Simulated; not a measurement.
# Nd2H4, RPBE: a self-consistent calculation at fixed positions

Program: an electronic-structure code (development build), plane waves with its own PAW datasets. The cell is a known structure type with other elements put in, at an estimated volume. It was generated, and needn't be a real material.

## Input

Lengths are in Å, energies in eV and positions fractional. Keys for the starting density, mixing and convergence are left out.

```yaml
crystal:
  lattice:
    - [0.0, 3.495072, 3.495072]
    - [3.495072, 0.0, 3.495072]
    - [3.495072, 3.495072, 0.0]
  atoms:
    - { symbol: Nd, position: [0.0, 0.0, 0.0] }
    - { symbol: Nd, position: [0.25, 0.25, 0.25] }
    - { symbol: H, position: [0.625, 0.625, 0.625] }
    - { symbol: H, position: [0.125, 0.625, 0.625] }
    - { symbol: H, position: [0.625, 0.625, 0.125] }
    - { symbol: H, position: [0.625, 0.125, 0.625] }
kpoints:
  mp_grid: { grid: [5, 5, 5], shift: [0.0, 0.0, 0.0] }
magnetization:
  spin_polarized: false
scf:
  occupations: { method: fermi_dirac }
  lower_state_search: "off"
hamiltonian:
  pseudopotentials: { kind: paw }
  xc: rpbe
basis:
  ecutwfc: 420
```

## Result

- Free energy: -14740.9161 eV per cell, -2456.8193 eV per atom (its zero depends on the PAW datasets)
- Energy extrapolated to zero smearing: -14740.4664 eV per cell
- Valence electrons: 32
- k-points at the start of the run: 10
- Spin: not polarised

Electrons near each atom are the smooth valence density's integral over a sphere (radii in Å: Nd 1.40, H 0.66). The spheres may overlap, only waves up to 11 Å⁻¹ are summed, and the values aren't ionic charges.

| Atom | Electrons |
|---|---|
| Nd 1 | 11.67 |
| Nd 2 | 11.67 |
| H 3 | 0.55 |
| H 4 | 0.55 |
| H 5 | 0.55 |
| H 6 | 0.55 |

Long-wave Fourier components of the smooth valence density, as its integral over the cell times exp(-iG·r), in electrons:

| h k l | d, Å | Re | Im |
|---|---|---|---|
| 0 0 1 | 4.036 | 7.61 | -7.61 |
| 0 1 0 | 4.036 | 7.61 | -7.61 |
| 1 0 0 | 4.036 | 7.61 | -7.61 |
| 1 1 1 | 4.036 | 7.61 | 7.61 |
| 1 2 1 | 2.471 | 9.98 | 0.00 |
| 2 1 1 | 2.471 | 9.98 | 0.00 |
| 0 1 -1 | 2.471 | 9.98 | 0.00 |
| 1 0 -1 | 2.471 | 9.98 | 0.00 |
| 1 1 2 | 2.471 | 9.98 | 0.00 |
| 1 -1 0 | 2.471 | 9.98 | 0.00 |
| 0 1 2 | 2.108 | 4.25 | 4.25 |
| 0 2 1 | 2.108 | 4.25 | 4.25 |
| 1 0 2 | 2.108 | 4.25 | 4.25 |
| 1 1 -1 | 2.108 | 4.25 | -4.25 |

This state isn't known to be the ground state.
